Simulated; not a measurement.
# As2Li6, PBE: a self-consistent calculation at fixed positions

Program: an electronic-structure code (development build), plane waves with its own PAW datasets. The cell is strained, with displaced atoms. It was generated, and needn't be a real material.

## Input

Lengths are in Å, energies in eV and positions fractional. Keys for the starting density, mixing and convergence are left out.

```yaml
crystal:
  lattice:
    - [2.19924, 3.810378, 0.005592]
    - [-2.210977, 3.817154, 0.01246]
    - [-0.012227, 0.018554, 7.806307]
  atoms:
    - { symbol: As, position: [0.319211, 0.351069, 0.256524] }
    - { symbol: As, position: [0.665882, 0.682728, 0.763045] }
    - { symbol: Li, position: [0.00828, 0.015738, 0.256836] }
    - { symbol: Li, position: [0.990448, 0.996232, 0.756291] }
    - { symbol: Li, position: [0.338314, 0.31487, 0.599435] }
    - { symbol: Li, position: [0.696057, 0.636325, 0.103705] }
    - { symbol: Li, position: [0.344327, 0.358124, 0.89131] }
    - { symbol: Li, position: [0.687115, 0.661673, 0.398044] }
kpoints:
  mp_grid: { grid: [5, 5, 3], shift: [0.0, 0.0, 0.5] }
magnetization:
  spin_polarized: false
scf:
  occupations: { method: fermi_dirac }
  lower_state_search: "off"
hamiltonian:
  pseudopotentials: { kind: paw }
  xc: pbe
basis:
  ecutwfc: 420
```

## Result

- Free energy: -10945.8176 eV per cell, -1368.2272 eV per atom (its zero depends on the PAW datasets)
- Energy extrapolated to zero smearing: -10945.8175 eV per cell
- Valence electrons: 48
- k-points at the start of the run: 38
- Spin: not polarised

Electrons near each atom are the smooth valence density's integral over a sphere (radii in Å: As 1.40, Li 1.40). The spheres may overlap, only waves up to 11 Å⁻¹ are summed, and the values aren't ionic charges.

| Atom | Electrons |
|---|---|
| As 1 | 14.13 |
| As 2 | 14.13 |
| Li 3 | 2.86 |
| Li 4 | 2.86 |
| Li 5 | 2.69 |
| Li 6 | 2.73 |
| Li 7 | 2.73 |
| Li 8 | 2.70 |

Long-wave Fourier components of the smooth valence density, as its integral over the cell times exp(-iG·r), in electrons:

| h k l | d, Å | Re | Im |
|---|---|---|---|
| 0 0 1 | 7.806 | 0.46 | -0.01 |
| 0 0 2 | 3.903 | -25.4 | 3.32 |
| 0 1 0 | 3.823 | -12.2 | 0.92 |
| 1 1 0 | 3.814 | -12.3 | 0.80 |
| 1 0 0 | 3.813 | -10.4 | -0.11 |
| 0 1 1 | 3.440 | -15.8 | 3.53 |
| 1 1 1 | 3.433 | 14.2 | -1.86 |
| 0 1 -1 | 3.426 | 14.5 | -0.89 |
| 1 0 -1 | 3.426 | 15.2 | 2.67 |
| 1 0 1 | 3.426 | -15.6 | -0.06 |
| 1 1 -1 | 3.420 | -13.6 | -0.23 |
| 0 1 2 | 2.738 | 3.73 | -1.79 |
| 1 1 2 | 2.734 | 5.65 | -1.23 |
| 1 0 -2 | 2.728 | 4.80 | 1.57 |

This state isn't known to be the ground state.
